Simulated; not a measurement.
# Ti3Pd, LDA: a self-consistent calculation at fixed positions

Program: an electronic-structure code (development build), plane waves with its own PAW datasets. The cell is a known structure type with other elements put in, at an estimated volume. It was generated, and needn't be a real material.

## Input

Lengths are in Å, energies in eV and positions fractional. Keys for the starting density, mixing and convergence are left out.

```yaml
crystal:
  lattice:
    - [4.180513, 0.0, 0.0]
    - [0.0, 4.180513, 0.0]
    - [0.0, 0.0, 3.613459]
  atoms:
    - { symbol: Ti, position: [0.5, 0.5, 0.0] }
    - { symbol: Pd, position: [0.0, 0.0, 0.0] }
    - { symbol: Ti, position: [0.0, 0.5, 0.5] }
    - { symbol: Ti, position: [0.5, 0.0, 0.5] }
kpoints:
  mp_grid: { grid: [4, 4, 5], shift: [0.0, 0.0, 0.5] }
magnetization:
  spin_polarized: false
scf:
  occupations: { method: fermi_dirac }
  lower_state_search: "off"
hamiltonian:
  pseudopotentials: { kind: paw }
  xc: lda
basis:
  ecutwfc: 420
```

## Result

- Free energy: -14196.6194 eV per cell, -3549.1548 eV per atom (its zero depends on the PAW datasets)
- Energy extrapolated to zero smearing: -14196.4997 eV per cell
- Valence electrons: 54
- k-points at the start of the run: 18
- Spin: not polarised

Electrons near each atom are the smooth valence density's integral over a sphere (radii in Å: Ti 1.40, Pd 1.40). The spheres may overlap, only waves up to 11 Å⁻¹ are summed, and the values aren't ionic charges.

| Atom | Electrons |
|---|---|
| Ti 1 | 11.08 |
| Pd 2 | 17.49 |
| Ti 3 | 11.03 |
| Ti 4 | 11.03 |

Long-wave Fourier components of the smooth valence density, as its integral over the cell times exp(-iG·r), in electrons:

| h k l | d, Å | Re | Im |
|---|---|---|---|
| 0 1 0 | 4.181 | 5.12 | 0.00 |
| 1 0 0 | 4.181 | 5.12 | 0.00 |
| 0 0 1 | 3.614 | 4.87 | 0.00 |
| 1 1 0 | 2.956 | 4.32 | 0.00 |
| 1 -1 0 | 2.956 | 4.32 | 0.00 |
| 0 1 1 | 2.734 | 4.02 | 0.00 |
| 0 1 -1 | 2.734 | 4.02 | 0.00 |
| 1 0 1 | 2.734 | 4.02 | 0.00 |
| 1 0 -1 | 2.734 | 4.02 | 0.00 |
| 1 1 1 | 2.288 | 25.7 | 0.00 |
| 1 1 -1 | 2.288 | 25.7 | 0.00 |
| 1 -1 1 | 2.288 | 25.7 | 0.00 |
| 1 -1 -1 | 2.288 | 25.7 | 0.00 |
| 0 2 0 | 2.090 | 23.1 | 0.00 |

This state isn't known to be the ground state.
